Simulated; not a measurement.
# W2Mg2, a composed functional: a self-consistent calculation at fixed positions

Program: an electronic-structure code (development build), plane waves with its own PAW datasets. The cell matches entry 9015083 of the Crystallography Open Database, at 1.046 times its volume per atom.

## Input

Lengths are in Å, energies in eV and positions fractional. Keys for the starting density, mixing and convergence are left out.

```yaml
crystal:
  lattice:
    - [4.750335, 0.0, 0.0]
    - [0.0, 5.745063, 0.0]
    - [0.028766, 0.0, 4.993861]
  atoms:
    - { symbol: W, position: [0.0, 0.182, 0.25], spin: -1.0 }
    - { symbol: W, position: [0.0, 0.818, 0.75], spin: 1.0 }
    - { symbol: Mg, position: [0.5, 0.68, 0.25] }
    - { symbol: Mg, position: [0.5, 0.32, 0.75] }
kpoints:
  mp_grid: { grid: [4, 3, 4], shift: [0, 0, 0] }
magnetization:
  spin_polarized: true
scf:
  occupations: { method: fermi_dirac }
hamiltonian:
  pseudopotentials: { kind: paw }
  xc:
    exchange: pbe
    correlation: pbe
    exx: { coeff: 0.29, omega: 0.279 }
basis:
  ecutwfc: 420
```

## Result

- Free energy: -24610.2420 eV per cell, -6152.5605 eV per atom (its zero depends on the PAW datasets)
- Energy extrapolated to zero smearing: -24610.2029 eV per cell
- Valence electrons: 48
- k-points at the start of the run: 20
- Spin: collinear
- Total spin moment of the cell: about 0.0 μB

Electrons near each atom are the smooth valence density's integral over a sphere (radii in Å: W 1.40, Mg 1.40). The spheres may overlap, only waves up to 11 Å⁻¹ are summed, and the values aren't ionic charges. The spin moments are the program's own, from other spheres that don't overlap.

| Atom | Electrons | Spin moment, μB |
|---|---|---|
| W 1 | 11.86 | -3.33 |
| W 2 | 11.86 | 3.33 |
| Mg 3 | 8.62 | 0.02 |
| Mg 4 | 8.62 | -0.02 |

Long-wave Fourier components of the smooth valence density, as its integral over the cell times exp(-iG·r), in electrons:

| h k l | d, Å | Re | Im |
|---|---|---|---|
| 0 1 0 | 5.745 | 2.13 | 0.00 |
| 1 0 0 | 4.750 | 4.49 | 0.00 |
| 0 1 1 | 3.769 | -2.46 | 0.00 |
| 0 1 -1 | 3.769 | 2.46 | 0.00 |
| 1 1 0 | 3.661 | 13.9 | 0.00 |
| 1 -1 0 | 3.661 | 13.9 | 0.00 |
| 1 1 1 | 2.959 | -25.5 | 0.00 |
| 1 -1 1 | 2.959 | 25.5 | 0.00 |
| 1 1 -1 | 2.946 | 25.4 | 0.00 |
| 1 -1 -1 | 2.946 | -25.4 | 0.00 |
| 0 2 0 | 2.873 | -17.7 | 0.00 |
| 0 0 2 | 2.497 | -24.4 | 0.00 |
| 0 2 1 | 2.490 | -18.6 | 0.00 |
| 0 2 -1 | 2.490 | 18.6 | 0.00 |

This state isn't known to be the ground state.
